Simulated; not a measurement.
# Te3SiIn, a composed functional: a self-consistent calculation at fixed positions

Program: an electronic-structure code (development build), plane waves with its own PAW datasets. The cell is a crystal's, with a point defect. It was generated, and needn't be a real material.

## Input

Lengths are in Å, energies in eV and positions fractional. Keys for the starting density, mixing and convergence are left out.

```yaml
crystal:
  lattice:
    - [3.573759, 6.182462, -0.000815]
    - [-3.571639, 6.181238, 0.008281]
    - [-0.009172, 0.004346, 7.174422]
  atoms:
    - { symbol: Te, position: [0.364755, 0.336818, 0.474091] }
    - { symbol: Si, position: [0.99726, 0.015993, 0.306314] }
    - { symbol: Te, position: [0.985015, 0.669603, 0.214732] }
    - { symbol: In, position: [0.319794, 0.989054, 0.231105] }
    - { symbol: Te, position: [0.625338, 0.327934, 0.235351] }
kpoints:
  mp_grid: { grid: [2, 2, 2], shift: [0, 0, 0] }
magnetization:
  spin_polarized: false
scf:
  occupations: { method: fermi_dirac }
hamiltonian:
  pseudopotentials: { kind: paw }
  xc:
    exchange: pbe
    correlation: pbe
    exx: { coeff: 0.268, omega: 0.213 }
basis:
  ecutwfc: 420
```

## Result

The hybrid ran on the mesh above. Its free energy and density were then corrected to a 3×3×3 mesh, by adding the change that a PBE run showed between the two meshes.

- Free energy: -27188.7195 eV per cell, -5437.7439 eV per atom (its zero depends on the PAW datasets)
- Valence electrons: 65
- k-points at the start of the run: 8
- Spin: not polarised

Electrons near each atom are the smooth valence density's integral over a sphere (radii in Å: Te 1.40, Si 1.40, In 1.40). The spheres may overlap, only waves up to 11 Å⁻¹ are summed, and the values aren't ionic charges.

| Atom | Electrons |
|---|---|
| Te 1 | 14.10 |
| Si 2 | 3.32 |
| Te 3 | 13.96 |
| In 4 | 11.44 |
| Te 5 | 14.22 |

Long-wave Fourier components of the smooth valence density, as the integral over the cell of the density times exp(-iG·r), in electrons:

| h k l | d, Å | Re | Im |
|---|---|---|---|
| 0 0 1 | 7.174 | -9.35 | -44.9 |
| 1 0 0 | 6.187 | -6.90 | -9.22 |
| 0 1 0 | 6.186 | -6.34 | -11.3 |
| 1 1 0 | 6.182 | 0.22 | 18.0 |
| 0 1 1 | 4.691 | 3.34 | 12.8 |
| 1 0 -1 | 4.689 | 9.10 | 9.12 |
| 1 1 1 | 4.686 | 8.15 | -13.0 |
| 1 0 1 | 4.682 | 8.16 | 9.20 |
| 1 1 -1 | 4.680 | -4.09 | -7.13 |
| 0 1 -1 | 4.678 | 6.46 | 11.3 |
| 0 0 2 | 3.587 | -19.7 | -4.09 |
| 1 -1 0 | 3.573 | 0.58 | -29.5 |
| 2 1 0 | 3.571 | -10.7 | 14.9 |
| 1 2 0 | 3.570 | 2.42 | -31.1 |

This state isn't known to be the ground state.
